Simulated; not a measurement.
# Co4Ga4Er4, PBE: a self-consistent calculation at fixed positions

Program: an electronic-structure code (development build), plane waves with its own PAW datasets. The cell is strained, with displaced atoms. It was generated, and needn't be a real material.

## Input

Lengths are in Å, energies in eV and positions fractional. Keys for the starting density, mixing and convergence are left out.

```yaml
crystal:
  lattice:
    - [7.045797, -0.055445, 0.057023]
    - [-0.034588, 4.269482, 0.043964]
    - [0.057081, 0.070545, 6.829105]
  atoms:
    - { symbol: Co, position: [0.797004, 0.240943, 0.608853] }
    - { symbol: Co, position: [0.695924, 0.748601, 0.117791] }
    - { symbol: Co, position: [0.291772, 0.250176, 0.902152] }
    - { symbol: Co, position: [0.175752, 0.727902, 0.385675] }
    - { symbol: Ga, position: [0.153639, 0.244623, 0.571723] }
    - { symbol: Ga, position: [0.350861, 0.807432, 0.062976] }
    - { symbol: Ga, position: [0.651183, 0.268285, 0.920096] }
    - { symbol: Ga, position: [0.810909, 0.697321, 0.423783] }
    - { symbol: Er, position: [0.014812, 0.229519, 0.203871] }
    - { symbol: Er, position: [0.480258, 0.776048, 0.703563] }
    - { symbol: Er, position: [0.515371, 0.273237, 0.322651] }
    - { symbol: Er, position: [0.005906, 0.747676, 0.814432] }
kpoints:
  mp_grid: { grid: [3, 4, 3], shift: [0.5, 0.5, 0.5] }
magnetization:
  spin_polarized: false
scf:
  occupations: { method: fermi_dirac }
  lower_state_search: "off"
hamiltonian:
  pseudopotentials: { kind: paw }
  xc: pbe
basis:
  ecutwfc: 420
```

## Result

- Free energy: -83984.3165 eV per cell, -6998.6930 eV per atom (its zero depends on the PAW datasets)
- Energy extrapolated to zero smearing: -83983.1854 eV per cell
- Valence electrons: 208
- k-points at the start of the run: 18
- Spin: not polarised

Electrons near each atom are the smooth valence density's integral over a sphere (radii in Å: Co 1.39, Ga 1.40, Er 1.40). The spheres may overlap, only waves up to 11 Å⁻¹ are summed, and the values aren't ionic charges.

| Atom | Electrons |
|---|---|
| Co 1 | 16.79 |
| Co 2 | 16.82 |
| Co 3 | 16.88 |
| Co 4 | 16.73 |
| Ga 5 | 12.39 |
| Ga 6 | 12.49 |
| Ga 7 | 12.34 |
| Ga 8 | 12.46 |
| Er 9 | 20.17 |
| Er 10 | 20.16 |
| Er 11 | 20.12 |
| Er 12 | 20.07 |

Long-wave Fourier components of the smooth valence density, as its integral over the cell times exp(-iG·r), in electrons:

| h k l | d, Å | Re | Im |
|---|---|---|---|
| 1 0 0 | 7.044 | -0.27 | -1.15 |
| 0 0 1 | 6.827 | -0.41 | -0.72 |
| 1 0 1 | 4.944 | -7.18 | -6.63 |
| 1 0 -1 | 4.862 | -14.6 | -2.61 |
| 0 1 0 | 4.268 | 0.39 | -1.22 |
| 1 -1 0 | 3.677 | -1.79 | -5.03 |
| 0 1 1 | 3.654 | -1.73 | 8.18 |
| 1 1 0 | 3.625 | -1.15 | -6.08 |
| 0 1 -1 | 3.586 | 14.3 | 0.09 |
| 2 0 0 | 3.522 | 4.14 | -10.8 |
| 0 0 2 | 3.414 | -13.0 | 7.66 |
| 1 -1 -1 | 3.250 | 13.1 | 7.63 |
| 1 1 1 | 3.237 | -12.8 | -1.96 |
| 1 -1 1 | 3.225 | 10.6 | -10.7 |

This state isn't known to be the ground state.
